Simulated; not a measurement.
# FeO3La, PBEsol with spin-orbit coupling: a self-consistent calculation at fixed positions

Program: an electronic-structure code (development build), plane waves with its own PAW datasets. The cell matches entry 1542144 of the Crystallography Open Database, at 1.013 times its volume per atom.

## Input

Lengths are in Å, energies in eV and positions fractional. Keys for the starting density, mixing and convergence are left out.

```yaml
crystal:
  lattice:
    - [3.906904, 0.0, 0.0]
    - [0.0, 3.906904, 0.0]
    - [0.0, 0.0, 3.906904]
  atoms:
    - { symbol: Fe, position: [0.5, 0.5, 0.5], spin: 4, spin_axis: [0.0, 0.0, 1.0] }
    - { symbol: O, position: [0.5, 0.5, 0.0] }
    - { symbol: O, position: [0.0, 0.5, 0.5] }
    - { symbol: O, position: [0.5, 0.0, 0.5] }
    - { symbol: La, position: [0.0, 0.0, 0.0] }
kpoints:
  mp_grid: { grid: [5, 5, 5], shift: [0.0, 0.0, 0.0] }
magnetization:
  noncollinear: true
  spin_orbit: true
scf:
  occupations: { method: cold, width: 0.0199 }
hamiltonian:
  pseudopotentials: { kind: paw_fr }
  xc: pbesol
basis:
  ecutwfc: 420
```

## Result

- Free energy: -12302.5129 eV per cell, -2460.5026 eV per atom (its zero depends on the PAW datasets)
- Energy extrapolated to zero smearing: -12302.5128 eV per cell
- Valence electrons: 45
- k-points at the start of the run: 18
- Spin: spinor wavefunctions
- Total spin moment of the cell: about (0.0, 0.0, 3.4) μB

Electrons near each atom are the smooth valence density's integral over a sphere (radii in Å: Fe 1.40, O 0.95, La 1.40). The spheres may overlap, only waves up to 11 Å⁻¹ are summed, and the values aren't ionic charges. The spin moments are the program's own, under a smooth weight round each atom that overlaps its neighbours', so an atom can show some of a neighbour's spin and they needn't add up to the total.

| Atom | Electrons | Spin moment (x, y, z), μB |
|---|---|---|
| Fe 1 | 16.56 | 0.00, 0.00, 2.88 |
| O 2 | 5.66 | 0.00, 0.00, 0.36 |
| O 3 | 5.66 | 0.00, 0.00, 0.36 |
| O 4 | 5.66 | 0.00, 0.00, 0.36 |
| La 5 | 8.07 | 0.00, 0.00, 0.00 |

Long-wave Fourier components of the smooth valence density, as its integral over the cell times exp(-iG·r), in electrons:

| h k l | d, Å | Re | Im |
|---|---|---|---|
| 0 0 1 | 3.907 | -12.1 | 0.00 |
| 0 1 0 | 3.907 | -12.1 | 0.00 |
| 1 0 0 | 3.907 | -12.1 | 0.00 |
| 0 1 1 | 2.763 | 9.93 | 0.00 |
| 0 1 -1 | 2.763 | 9.93 | 0.00 |
| 1 0 1 | 2.763 | 9.93 | 0.00 |
| 1 0 -1 | 2.763 | 9.93 | 0.00 |
| 1 1 0 | 2.763 | 9.93 | 0.00 |
| 1 -1 0 | 2.763 | 9.93 | 0.00 |
| 1 1 1 | 2.256 | 3.34 | 0.00 |
| 1 1 -1 | 2.256 | 3.34 | 0.00 |
| 1 -1 1 | 2.256 | 3.34 | 0.00 |
| 1 -1 -1 | 2.256 | 3.34 | 0.00 |
| 0 0 2 | 1.954 | 18.1 | 0.00 |

This state isn't known to be the ground state.
